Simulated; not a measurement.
# Ba2Zn2Sb2F2, PBE: a self-consistent calculation at fixed positions

Program: an electronic-structure code (development build), plane waves with its own PAW datasets. The cell is a known structure type with other elements put in, then strained and with its atoms displaced. It was generated, and needn't be a real material.

## Input

Lengths are in Å, energies in eV and positions fractional. Keys for the starting density, mixing and convergence are left out.

```yaml
crystal:
  lattice:
    - [4.067303, 0.109307, -0.094701]
    - [0.109307, 4.290647, -0.070632]
    - [-0.20143, -0.150234, 9.531318]
  atoms:
    - { symbol: Ba, position: [0.258257, 0.258122, 0.355148] }
    - { symbol: Ba, position: [0.743129, 0.750089, 0.646852] }
    - { symbol: Zn, position: [0.254104, 0.751667, 0.001984] }
    - { symbol: Zn, position: [0.73868, 0.241147, 0.999158] }
    - { symbol: Sb, position: [0.247254, 0.253752, 0.813577] }
    - { symbol: Sb, position: [0.756504, 0.756884, 0.183496] }
    - { symbol: F, position: [0.25447, 0.744036, 0.501551] }
    - { symbol: F, position: [0.739732, 0.248364, 0.495217] }
kpoints:
  mp_grid: { grid: [5, 4, 2], shift: [0.0, 0.0, 0.0] }
magnetization:
  spin_polarized: false
scf:
  occupations: { method: fermi_dirac }
  lower_state_search: "off"
hamiltonian:
  pseudopotentials: { kind: paw }
  xc: pbe
basis:
  ecutwfc: 420
```

## Result

- Free energy: -33130.1604 eV per cell, -4141.2700 eV per atom (its zero depends on the PAW datasets)
- Energy extrapolated to zero smearing: -33130.1516 eV per cell
- Valence electrons: 88
- k-points at the start of the run: 22
- Spin: not polarised

Electrons near each atom are the smooth valence density's integral over a sphere (radii in Å: Ba 1.40, Zn 1.40, Sb 1.40, F 0.96). The spheres may overlap, only waves up to 11 Å⁻¹ are summed, and the values aren't ionic charges.

| Atom | Electrons |
|---|---|
| Ba 1 | 7.49 |
| Ba 2 | 7.48 |
| Zn 3 | 11.26 |
| Zn 4 | 11.25 |
| Sb 5 | 13.32 |
| Sb 6 | 13.33 |
| F 7 | 6.75 |
| F 8 | 6.75 |

Long-wave Fourier components of the smooth valence density, as its integral over the cell times exp(-iG·r), in electrons:

| h k l | d, Å | Re | Im |
|---|---|---|---|
| 0 0 1 | 9.521 | 9.80 | -0.05 |
| 0 0 2 | 4.760 | 13.5 | -0.14 |
| 0 1 0 | 4.285 | 0.43 | 0.01 |
| 1 0 0 | 4.060 | -1.36 | -0.04 |
| 0 1 -1 | 3.953 | -10.6 | 0.71 |
| 0 1 1 | 3.863 | 12.6 | -0.21 |
| 1 0 -1 | 3.795 | -11.5 | 0.41 |
| 1 0 1 | 3.678 | 11.8 | 0.03 |
| 0 1 -2 | 3.234 | -21.9 | 0.83 |
| 0 0 3 | 3.174 | -4.51 | -1.15 |
| 1 0 -2 | 3.157 | -21.8 | 0.34 |
| 0 1 2 | 3.138 | 21.8 | -0.44 |
| 1 1 0 | 3.026 | 3.00 | 2.26 |
| 1 0 2 | 3.026 | 17.5 | -0.08 |

This state isn't known to be the ground state.
